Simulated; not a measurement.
# P4K4Pd2, PBEsol: a self-consistent calculation at fixed positions

Program: an electronic-structure code (development build), plane waves with its own PAW datasets. The cell is strained, with displaced atoms. It was generated, and needn't be a real material.

## Input

Lengths are in Å, energies in eV and positions fractional. Keys for the starting density, mixing and convergence are left out.

```yaml
crystal:
  lattice:
    - [6.298676, 0.051795, 0.011161]
    - [3.092702, -7.102981, -0.004005]
    - [-0.010362, -0.008138, -6.015883]
  atoms:
    - { symbol: P, position: [0.278349, 0.776576, 0.744653] }
    - { symbol: P, position: [0.720862, 0.219931, 0.252261] }
    - { symbol: P, position: [0.061245, 0.223515, 0.259688] }
    - { symbol: P, position: [0.938495, 0.776486, 0.743762] }
    - { symbol: K, position: [0.421331, 0.158091, 0.750996] }
    - { symbol: K, position: [0.581714, 0.840569, 0.252446] }
    - { symbol: Pd, position: [0.001461, 0.999761, 0.996225] }
    - { symbol: Pd, position: [0.004321, 0.994332, 0.501128] }
    - { symbol: K, position: [0.709127, 0.57721, 0.749509] }
    - { symbol: K, position: [0.288358, 0.424922, 0.249495] }
kpoints:
  mp_grid: { grid: [3, 3, 3], shift: [0.0, 0.0, 0.5] }
magnetization:
  spin_polarized: false
scf:
  occupations: { method: fermi_dirac }
  lower_state_search: "off"
hamiltonian:
  pseudopotentials: { kind: paw }
  xc: pbesol
total_charge: 2
basis:
  ecutwfc: 420
```

## Result

- Free energy: -22851.1892 eV per cell, -2285.1189 eV per atom (its zero depends on the PAW datasets)
- Energy extrapolated to zero smearing: -22851.0611 eV per cell
- Valence electrons: 90
- k-points at the start of the run: 14
- Spin: not polarised

Electrons near each atom are the smooth valence density's integral over a sphere (radii in Å: P 1.39, K 1.40, Pd 1.40). The spheres may overlap, only waves up to 11 Å⁻¹ are summed, and the values aren't ionic charges.

| Atom | Electrons |
|---|---|
| P 1 | 4.65 |
| P 2 | 4.58 |
| P 3 | 4.60 |
| P 4 | 4.67 |
| K 5 | 7.78 |
| K 6 | 7.78 |
| Pd 7 | 17.27 |
| Pd 8 | 17.36 |
| K 9 | 8.01 |
| K 10 | 8.00 |

Long-wave Fourier components of the smooth valence density, as its integral over the cell times exp(-iG·r), in electrons:

| h k l | d, Å | Re | Im |
|---|---|---|---|
| 0 1 0 | 7.128 | 30.7 | 0.76 |
| 0 0 1 | 6.016 | -0.65 | 0.50 |
| 1 0 0 | 5.796 | 21.0 | -0.48 |
| 1 1 0 | 5.727 | 20.9 | 0.18 |
| 0 1 1 | 4.603 | -7.86 | -0.16 |
| 0 1 -1 | 4.591 | 7.62 | -1.11 |
| 1 0 -1 | 4.183 | 2.53 | -0.07 |
| 1 0 1 | 4.165 | -2.91 | 0.53 |
| 1 1 -1 | 4.152 | -2.81 | -0.55 |
| 1 1 1 | 4.144 | 2.80 | 0.47 |
| 1 -1 0 | 3.823 | 31.7 | -0.83 |
| 1 2 0 | 3.764 | 31.1 | 0.54 |
| 0 2 0 | 3.564 | 18.8 | 0.75 |
| 1 -1 -1 | 3.233 | -22.1 | 0.15 |

This state isn't known to be the ground state.
